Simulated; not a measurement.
# O8Zn4Sr4, PBE: a self-consistent calculation at fixed positions

Program: an electronic-structure code (development build), plane waves with its own PAW datasets. The cell is disordered. It was generated, and needn't be a real material.

## Input

Lengths are in Å, energies in eV and positions fractional. Keys for the starting density, mixing and convergence are left out.

```yaml
crystal:
  lattice:
    - [5.915695, -0.211057, 0.341195]
    - [0.1126, 6.423626, 0.726719]
    - [0.889441, -2.391598, 5.868641]
  atoms:
    - { symbol: O, position: [0.877728, 0.539379, 0.360051] }
    - { symbol: O, position: [0.489971, 0.108578, 0.944887] }
    - { symbol: O, position: [0.73103, 0.513557, 0.039477] }
    - { symbol: O, position: [0.512219, 0.699854, 0.138515] }
    - { symbol: Zn, position: [0.138804, 0.146301, 0.783025] }
    - { symbol: Zn, position: [0.37735, 0.527345, 0.356592] }
    - { symbol: Zn, position: [0.837094, 0.345445, 0.713154] }
    - { symbol: Zn, position: [0.04838, 0.855267, 0.499268] }
    - { symbol: O, position: [0.315545, 0.447782, 0.658803] }
    - { symbol: O, position: [0.420635, 0.925673, 0.093379] }
    - { symbol: O, position: [0.209197, 0.695408, 0.665323] }
    - { symbol: O, position: [0.484147, 0.381163, 0.023701] }
    - { symbol: Sr, position: [0.083956, 0.181123, 0.243238] }
    - { symbol: Sr, position: [0.616984, 0.734978, 0.711504] }
    - { symbol: Sr, position: [0.542393, 0.107523, 0.444092] }
    - { symbol: Sr, position: [0.123919, 0.646897, 0.043264] }
kpoints:
  mp_grid: { grid: [3, 3, 3], shift: [0.0, 0.0, 0.5] }
magnetization:
  spin_polarized: false
scf:
  occupations: { method: fermi_dirac }
  lower_state_search: "off"
hamiltonian:
  pseudopotentials: { kind: paw }
  xc: pbe
basis:
  ecutwfc: 420
```

## Result

- Free energy: -31977.1183 eV per cell, -1998.5699 eV per atom (its zero depends on the PAW datasets)
- Energy extrapolated to zero smearing: -31977.0128 eV per cell
- Valence electrons: 136
- k-points at the start of the run: 14
- Spin: not polarised

Electrons near each atom are the smooth valence density's integral over a sphere (radii in Å: O 0.95, Zn 1.40, Sr 1.40). The spheres may overlap, only waves up to 11 Å⁻¹ are summed, and the values aren't ionic charges.

| Atom | Electrons |
|---|---|
| O 1 | 5.52 |
| O 2 | 5.50 |
| O 3 | 5.55 |
| O 4 | 5.60 |
| Zn 5 | 11.34 |
| Zn 6 | 11.64 |
| Zn 7 | 11.38 |
| Zn 8 | 11.50 |
| O 9 | 5.58 |
| O 10 | 5.64 |
| O 11 | 5.61 |
| O 12 | 5.51 |
| Sr 13 | 8.22 |
| Sr 14 | 8.18 |
| Sr 15 | 8.17 |
| Sr 16 | 8.25 |

Long-wave Fourier components of the smooth valence density, as the integral over the cell of the density times exp(-iG·r), in electrons:

| h k l | d, Å | Re | Im |
|---|---|---|---|
| 0 1 0 | 6.227 | -14.3 | 0.74 |
| 0 0 1 | 6.033 | -4.17 | 5.11 |
| 1 0 0 | 5.798 | -4.63 | -16.1 |
| 0 1 -1 | 5.068 | -10.3 | -8.84 |
| 1 0 1 | 4.700 | -16.1 | 10.5 |
| 1 1 0 | 4.343 | 8.47 | -9.82 |
| 1 -1 0 | 4.150 | 0.46 | -4.08 |
| 1 -1 1 | 4.108 | -3.06 | -4.03 |
| 0 1 1 | 3.846 | 8.37 | -0.78 |
| 1 0 -1 | 3.802 | -10.6 | -7.56 |
| 1 1 -1 | 3.578 | -17.7 | -13.7 |
| 1 1 1 | 3.474 | -3.62 | -13.3 |
| 0 2 -1 | 3.131 | 5.76 | 7.91 |
| 0 2 0 | 3.113 | 1.38 | -10.8 |

This state isn't known to be the ground state.
